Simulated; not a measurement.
# W2Rh2HgYb, PBE: a self-consistent calculation at fixed positions

Program: an electronic-structure code (development build), plane waves with its own PAW datasets. The cell is a stack of two films. It was generated, and needn't be a real material.

## Input

Lengths are in Å, energies in eV and positions fractional. Keys for the starting density, mixing and convergence are left out.

```yaml
crystal:
  lattice:
    - [3.252364, 0.00808, -0.086296]
    - [0.01054, 4.215568, 0.086291]
    - [-0.234589, 0.179814, 9.100941]
  atoms:
    - { symbol: W, position: [0.492278, 0.214094, 0.370213] }
    - { symbol: W, position: [0.494523, 0.877383, 0.127581] }
    - { symbol: Rh, position: [0.997883, 0.715896, 0.364383] }
    - { symbol: Rh, position: [0.995172, 0.344526, 0.122988] }
    - { symbol: Hg, position: [0.909592, 0.82906, 0.626558] }
    - { symbol: Yb, position: [0.416921, 0.331517, 0.837595] }
kpoints:
  mp_grid: { grid: [6, 4, 2], shift: [0.0, 0.0, 0.0] }
magnetization:
  spin_polarized: false
scf:
  occupations: { method: fermi_dirac }
  lower_state_search: "off"
hamiltonian:
  pseudopotentials: { kind: paw }
  xc: pbe
basis:
  ecutwfc: 420
```

## Result

- Free energy: -61181.6075 eV per cell, -10196.9346 eV per atom (its zero depends on the PAW datasets)
- Energy extrapolated to zero smearing: -61181.4765 eV per cell
- Valence electrons: 106
- k-points at the start of the run: 28
- Spin: not polarised

Electrons near each atom are the smooth valence density's integral over a sphere (radii in Å: W 1.40, Rh 1.40, Hg 1.40, Yb 1.40). The spheres may overlap, only waves up to 11 Å⁻¹ are summed, and the values aren't ionic charges.

| Atom | Electrons |
|---|---|
| W 1 | 12.33 |
| W 2 | 12.39 |
| Rh 3 | 16.57 |
| Rh 4 | 16.49 |
| Hg 5 | 18.70 |
| Yb 6 | 22.03 |

Long-wave Fourier components of the smooth valence density, as its integral over the cell times exp(-iG·r), in electrons:

| h k l | d, Å | Re | Im |
|---|---|---|---|
| 0 0 1 | 9.086 | -0.24 | -9.19 |
| 0 0 2 | 4.543 | -11.7 | 1.48 |
| 0 1 0 | 4.213 | -3.01 | -3.91 |
| 0 1 1 | 3.882 | -5.35 | -24.9 |
| 0 1 -1 | 3.764 | -14.2 | -20.5 |
| 1 0 0 | 3.249 | 3.38 | -1.53 |
| 0 1 2 | 3.153 | 20.7 | -8.51 |
| 1 0 -1 | 3.111 | -16.7 | 0.59 |
| 0 1 -2 | 3.029 | -13.5 | 18.0 |
| 0 0 3 | 3.029 | -5.31 | -13.4 |
| 1 0 1 | 3.010 | -12.2 | -18.3 |
| 1 0 -2 | 2.711 | -7.64 | 24.9 |
| 1 1 0 | 2.581 | -13.8 | 28.4 |
| 1 0 2 | 2.579 | 18.1 | -17.4 |

This state isn't known to be the ground state.
